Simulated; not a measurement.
# LaB2, a composed functional: a self-consistent calculation at fixed positions

Program: an electronic-structure code (development build), plane waves with its own PAW datasets. The cell is a known structure type with other elements put in, at an estimated volume. It was generated, and needn't be a real material.

## Input

Lengths are in Å, energies in eV and positions fractional. Keys for the starting density, mixing and convergence are left out.

```yaml
crystal:
  lattice:
    - [0.0, 3.955268, 0.0]
    - [3.955268, 0.0, 0.0]
    - [1.977634, 1.977634, -3.303765]
  atoms:
    - { symbol: La, position: [0.0, 0.0, 0.0] }
    - { symbol: B, position: [0.403, 0.403, 0.194] }
    - { symbol: B, position: [0.597, 0.597, 0.806] }
kpoints:
  mp_grid: { grid: [5, 5, 5], shift: [0.0, 0.0, 0.0] }
magnetization:
  spin_polarized: false
scf:
  occupations: { method: cold, width: 0.0162 }
  lower_state_search: "off"
hamiltonian:
  pseudopotentials: { kind: paw }
  xc: { exchange: r2scan, correlation: pbesol }
basis:
  ecutwfc: 500
```

## Result

- Free energy: -6586.9557 eV per cell, -2195.6519 eV per atom (its zero depends on the PAW datasets)
- Energy extrapolated to zero smearing: -6586.9557 eV per cell
- Valence electrons: 17
- k-points at the start of the run: 18
- Spin: not polarised

Electrons near each atom are the smooth valence density's integral over a sphere (radii in Å: La 1.40, B 1.15). The spheres may overlap, only waves up to 11 Å⁻¹ are summed, and the values aren't ionic charges.

| Atom | Electrons |
|---|---|
| La 1 | 8.23 |
| B 2 | 3.35 |
| B 3 | 3.35 |

Long-wave Fourier components of the smooth valence density, as its integral over the cell times exp(-iG·r), in electrons:

| h k l | d, Å | Re | Im |
|---|---|---|---|
| 0 1 0 | 3.394 | 1.94 | 0.00 |
| 1 0 0 | 3.394 | 1.94 | 0.00 |
| 0 1 1 | 3.394 | 1.94 | 0.00 |
| 1 0 1 | 3.394 | 1.94 | 0.00 |
| 0 0 1 | 3.304 | 5.96 | 0.00 |
| 1 1 1 | 2.797 | 6.18 | 0.00 |
| 1 -1 0 | 2.797 | 6.18 | 0.00 |
| 1 1 0 | 2.135 | 2.36 | 0.00 |
| 1 1 2 | 2.135 | 2.36 | 0.00 |
| 1 -1 1 | 2.135 | 2.36 | 0.00 |
| 1 -1 -1 | 2.135 | 2.36 | 0.00 |
| 0 2 1 | 1.978 | 2.30 | 0.00 |
| 2 0 1 | 1.978 | 2.30 | 0.00 |
| 0 1 2 | 1.924 | 1.11 | 0.00 |

This state isn't known to be the ground state.
